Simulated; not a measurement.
# Rh6As4Yb, PBE: a self-consistent calculation at fixed positions

Program: an electronic-structure code (development build), plane waves with its own PAW datasets. The cell matches entry 1522257 of the Crystallography Open Database, at 1.002 times its volume per atom.

## Input

Lengths are in Å, energies in eV and positions fractional. Keys for the starting density, mixing and convergence are left out.

```yaml
crystal:
  lattice:
    - [7.209959, 0.0, 0.0]
    - [-3.604979, 6.244008, 0.0]
    - [0.0, 0.0, 3.756062]
  atoms:
    - { symbol: Rh, position: [0.1996, 0.8004, 0.5] }
    - { symbol: Rh, position: [0.6008, 0.8004, 0.5] }
    - { symbol: Rh, position: [0.1996, 0.3992, 0.5] }
    - { symbol: As, position: [0.8119, 0.1881, 0.5] }
    - { symbol: As, position: [0.3762, 0.1881, 0.5] }
    - { symbol: As, position: [0.8119, 0.6238, 0.5] }
    - { symbol: As, position: [0.3333, 0.6667, 0.0] }
    - { symbol: Yb, position: [0.0, 0.0, 0.0] }
    - { symbol: Rh, position: [0.5345, 0.4655, 0.0] }
    - { symbol: Rh, position: [0.931, 0.4655, 0.0] }
    - { symbol: Rh, position: [0.5345, 0.069, 0.0] }
kpoints:
  mp_grid: { grid: [3, 3, 5], shift: [0.0, 0.0, 0.0] }
magnetization:
  spin_polarized: false
scf:
  occupations: { method: fermi_dirac }
  lower_state_search: "off"
hamiltonian:
  pseudopotentials: { kind: paw }
  xc: pbe
basis:
  ecutwfc: 420
```

## Result

- Free energy: -71644.1303 eV per cell, -6513.1028 eV per atom (its zero depends on the PAW datasets)
- Energy extrapolated to zero smearing: -71643.9944 eV per cell
- Valence electrons: 186
- k-points at the start of the run: 12
- Spin: not polarised

Electrons near each atom are the smooth valence density's integral over a sphere (radii in Å: Rh 1.40, As 1.40, Yb 1.40). The spheres may overlap, only waves up to 11 Å⁻¹ are summed, and the values aren't ionic charges.

| Atom | Electrons |
|---|---|
| Rh 1 | 16.54 |
| Rh 2 | 16.54 |
| Rh 3 | 16.54 |
| As 4 | 14.49 |
| As 5 | 14.49 |
| As 6 | 14.49 |
| As 7 | 14.69 |
| Yb 8 | 22.11 |
| Rh 9 | 16.45 |
| Rh 10 | 16.45 |
| Rh 11 | 16.45 |

Long-wave Fourier components of the smooth valence density, as its integral over the cell times exp(-iG·r), in electrons:

| h k l | d, Å | Re | Im |
|---|---|---|---|
| 0 1 0 | 6.244 | -3.13 | 3.13 |
| 1 0 0 | 6.244 | -3.13 | -3.13 |
| 1 -1 0 | 6.244 | -3.14 | 3.13 |
| 0 0 1 | 3.756 | -4.37 | 0.00 |
| 1 1 0 | 3.605 | 4.92 | 0.00 |
| 2 -1 0 | 3.605 | 4.92 | 0.01 |
| 1 -2 0 | 3.605 | 4.92 | 0.01 |
| 0 1 1 | 3.219 | 1.53 | -3.39 |
| 0 1 -1 | 3.219 | 1.53 | -3.39 |
| 1 0 1 | 3.219 | 1.53 | 3.39 |
| 1 0 -1 | 3.219 | 1.53 | 3.39 |
| 1 -1 1 | 3.219 | 1.52 | -3.39 |
| 1 -1 -1 | 3.219 | 1.52 | -3.39 |
| 0 2 0 | 3.122 | 9.87 | -8.94 |

This state isn't known to be the ground state.
